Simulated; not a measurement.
# Sr2S2Ni2Lu2, r2SCAN: a self-consistent calculation at fixed positions

Program: an electronic-structure code (development build), plane waves with its own PAW datasets. The cell is a known structure type with other elements put in, at an estimated volume. It was generated, and needn't be a real material.

## Input

Lengths are in Å, energies in eV and positions fractional. Keys for the starting density, mixing and convergence are left out.

```yaml
crystal:
  lattice:
    - [4.162697, 0.0, 0.0]
    - [0.0, 4.162697, 0.0]
    - [0.0, 0.0, 9.111425]
  atoms:
    - { symbol: Sr, position: [0.25, 0.25, 0.1677] }
    - { symbol: Sr, position: [0.75, 0.75, 0.8323] }
    - { symbol: S, position: [0.25, 0.25, 0.6648] }
    - { symbol: S, position: [0.75, 0.75, 0.3352] }
    - { symbol: Ni, position: [0.25, 0.75, 0.0] }
    - { symbol: Ni, position: [0.75, 0.25, 0.0] }
    - { symbol: Lu, position: [0.25, 0.75, 0.5] }
    - { symbol: Lu, position: [0.75, 0.25, 0.5] }
kpoints:
  mp_grid: { grid: [4, 4, 2], shift: [0.0, 0.0, 0.5] }
magnetization:
  spin_polarized: false
scf:
  occupations: { method: fermi_dirac, width: 0.0685 }
  lower_state_search: "off"
hamiltonian:
  pseudopotentials: { kind: paw }
  xc: r2scan
total_charge: 1
basis:
  ecutwfc: 500
```

## Result

- Free energy: -50114.9027 eV per cell, -6264.3628 eV per atom (its zero depends on the PAW datasets)
- Energy extrapolated to zero smearing: -50114.8495 eV per cell
- Valence electrons: 117
- k-points at the start of the run: 6
- Spin: not polarised

Electrons near each atom are the smooth valence density's integral over a sphere (radii in Å: Sr 1.40, S 1.32, Ni 1.38, Lu 1.40). The spheres may overlap, only waves up to 11 Å⁻¹ are summed, and the values aren't ionic charges.

| Atom | Electrons |
|---|---|
| Sr 1 | 8.33 |
| Sr 2 | 8.33 |
| S 3 | 5.53 |
| S 4 | 5.53 |
| Ni 5 | 17.53 |
| Ni 6 | 17.53 |
| Lu 7 | 23.25 |
| Lu 8 | 23.25 |

Long-wave Fourier components of the smooth valence density, as its integral over the cell times exp(-iG·r), in electrons:

| h k l | d, Å | Re | Im |
|---|---|---|---|
| 0 0 1 | 9.111 | -9.31 | 0.00 |
| 0 0 2 | 4.556 | 62.5 | 0.00 |
| 0 1 1 | 3.786 | -4.02 | 0.00 |
| 0 1 -1 | 3.786 | 4.02 | 0.00 |
| 1 0 1 | 3.786 | -4.02 | 0.00 |
| 1 0 -1 | 3.786 | 4.02 | 0.00 |
| 0 1 2 | 3.073 | -13.0 | 0.00 |
| 0 1 -2 | 3.073 | 13.0 | 0.00 |
| 1 0 2 | 3.073 | -13.0 | 0.00 |
| 1 0 -2 | 3.073 | 13.0 | 0.00 |
| 0 0 3 | 3.037 | -11.3 | 0.00 |
| 1 1 0 | 2.943 | 46.7 | 0.00 |
| 1 -1 0 | 2.943 | -46.7 | 0.00 |
| 1 1 1 | 2.801 | -8.32 | 0.00 |

This state isn't known to be the ground state.
